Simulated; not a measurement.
# Br6Cs2Pt, PBEsol: a self-consistent calculation at fixed positions

Program: an electronic-structure code (development build), plane waves with its own PAW datasets. The cell is a known structure type with other elements put in, then strained and with its atoms displaced. It was generated, and needn't be a real material.

## Input

Lengths are in Å, energies in eV and positions fractional. Keys for the starting density, mixing and convergence are left out.

```yaml
crystal:
  lattice:
    - [0.075421, 5.390045, 5.394828]
    - [5.329833, 0.015354, 5.454896]
    - [5.259446, 5.379725, 0.085741]
  atoms:
    - { symbol: Br, position: [0.778359, 0.233463, 0.207783] }
    - { symbol: Br, position: [0.236854, 0.748403, 0.229232] }
    - { symbol: Br, position: [0.25184, 0.760224, 0.747387] }
    - { symbol: Br, position: [0.767651, 0.236921, 0.766549] }
    - { symbol: Br, position: [0.245975, 0.228908, 0.773645] }
    - { symbol: Br, position: [0.760151, 0.7842, 0.215363] }
    - { symbol: Cs, position: [0.254185, 0.250141, 0.236478] }
    - { symbol: Cs, position: [0.749933, 0.739415, 0.752042] }
    - { symbol: Pt, position: [0.983305, 0.991941, 0.019745] }
kpoints:
  mp_grid: { grid: [3, 3, 3], shift: [0.5, 0.0, 0.5] }
magnetization:
  spin_polarized: false
scf:
  occupations: { method: gaussian, width: 0.0684 }
  lower_state_search: "off"
hamiltonian:
  pseudopotentials: { kind: paw }
  xc: pbesol
basis:
  ecutwfc: 420
```

## Result

- Free energy: -39983.1064 eV per cell, -4442.5674 eV per atom (its zero depends on the PAW datasets)
- Energy extrapolated to zero smearing: -39983.1064 eV per cell
- Valence electrons: 78
- k-points at the start of the run: 14
- Spin: not polarised

Electrons near each atom are the smooth valence density's integral over a sphere (radii in Å: Br 1.40, Cs 1.40, Pt 1.40). The spheres may overlap, only waves up to 11 Å⁻¹ are summed, and the values aren't ionic charges.

| Atom | Electrons |
|---|---|
| Br 1 | 6.25 |
| Br 2 | 6.06 |
| Br 3 | 6.02 |
| Br 4 | 6.05 |
| Br 5 | 6.00 |
| Br 6 | 6.18 |
| Cs 7 | 6.68 |
| Cs 8 | 6.68 |
| Pt 9 | 17.12 |

Long-wave Fourier components of the smooth valence density, as its integral over the cell times exp(-iG·r), in electrons:

| h k l | d, Å | Re | Im |
|---|---|---|---|
| 1 1 1 | 6.231 | 19.6 | 0.67 |
| 0 1 0 | 6.208 | 18.6 | 0.73 |
| 1 0 0 | 6.114 | 17.9 | 1.40 |
| 0 0 1 | 6.099 | 21.0 | -1.49 |
| 1 1 0 | 5.380 | 13.4 | 2.29 |
| 1 0 1 | 5.377 | 13.5 | 0.08 |
| 0 1 1 | 5.255 | 13.5 | -3.05 |
| 2 1 1 | 3.812 | 13.6 | 2.03 |
| 1 2 1 | 3.812 | 13.5 | 2.41 |
| 0 1 -1 | 3.794 | 13.7 | 1.57 |
| 1 1 2 | 3.760 | 13.8 | -2.37 |
| 1 -1 0 | 3.757 | 13.4 | 1.85 |
| 1 0 -1 | 3.709 | 13.3 | 4.48 |
| 2 2 1 | 3.267 | 11.7 | 2.36 |

This state isn't known to be the ground state.
